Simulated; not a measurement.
# CsNiCl3, a composed functional: a self-consistent calculation at fixed positions

Program: an electronic-structure code (development build), plane waves with its own PAW datasets. The cell is a known structure type with other elements put in, at an estimated volume. It was generated, and needn't be a real material.

## Input

Lengths are in Å, energies in eV and positions fractional. Keys for the starting density, mixing and convergence are left out.

```yaml
crystal:
  lattice:
    - [5.10301431, 0.0, 0.0]
    - [0.0, 5.10301431, 0.0]
    - [0.0, 0.0, 5.10301431]
  atoms:
    - { symbol: Cs, position: [0.0, 0.0, 0.0] }
    - { symbol: Ni, position: [0.5, 0.5, 0.5], spin: 2.0 }
    - { symbol: Cl, position: [0.0, 0.5, 0.5] }
    - { symbol: Cl, position: [0.5, 0.0, 0.5] }
    - { symbol: Cl, position: [0.5, 0.5, 0.0] }
kpoints:
  mp_grid: { grid: [4, 4, 4], shift: [0, 0, 0] }
magnetization:
  spin_polarized: true
scf:
  occupations: { method: gaussian, width: 0.1727 }
hamiltonian:
  pseudopotentials: { kind: paw }
  xc:
    exchange: pbe
    correlation: pbe
    exx: { coeff: 0.459, omega: 0.178 }
basis:
  ecutwfc: 420
```

## Result

- Free energy: -14767.4059 eV per cell, -2953.4812 eV per atom (its zero depends on the PAW datasets)
- Energy extrapolated to zero smearing: -14767.4059 eV per cell
- Valence electrons: 48
- k-points at the start of the run: 10
- Spin: collinear
- Total spin moment of the cell: about 2.0 μB

Electrons near each atom are the smooth valence density's integral over a sphere (radii in Å: Cs 1.40, Ni 1.38, Cl 1.28). The spheres may overlap, only waves up to 11 Å⁻¹ are summed, and the values aren't ionic charges. The spin moments are the program's own, from other spheres that don't overlap.

| Atom | Electrons | Spin moment, μB |
|---|---|---|
| Cs 1 | 6.71 | 0.00 |
| Ni 2 | 16.67 | 1.87 |
| Cl 3 | 6.27 | 0.04 |
| Cl 4 | 6.27 | 0.04 |
| Cl 5 | 6.27 | 0.04 |

Long-wave Fourier components of the smooth valence density, as the integral over the cell of the density times exp(-iG·r), in electrons:

| h k l | d, Å | Re | Im |
|---|---|---|---|
| 0 0 1 | 5.103 | -15.5 | 0.00 |
| 0 1 0 | 5.103 | -15.5 | 0.00 |
| 1 0 0 | 5.103 | -15.5 | 0.00 |
| 0 1 1 | 3.608 | 14.0 | 0.00 |
| 0 1 -1 | 3.608 | 14.0 | 0.00 |
| 1 0 1 | 3.608 | 14.0 | 0.00 |
| 1 0 -1 | 3.608 | 14.0 | 0.00 |
| 1 1 0 | 3.608 | 14.0 | 0.00 |
| 1 -1 0 | 3.608 | 14.0 | 0.00 |
| 0 0 2 | 2.551 | 22.3 | 0.00 |
| 0 2 0 | 2.551 | 22.3 | 0.00 |
| 2 0 0 | 2.551 | 22.3 | 0.00 |
| 0 1 2 | 2.282 | -12.3 | 0.00 |
| 0 1 -2 | 2.282 | -12.3 | 0.00 |

This state isn't known to be the ground state.
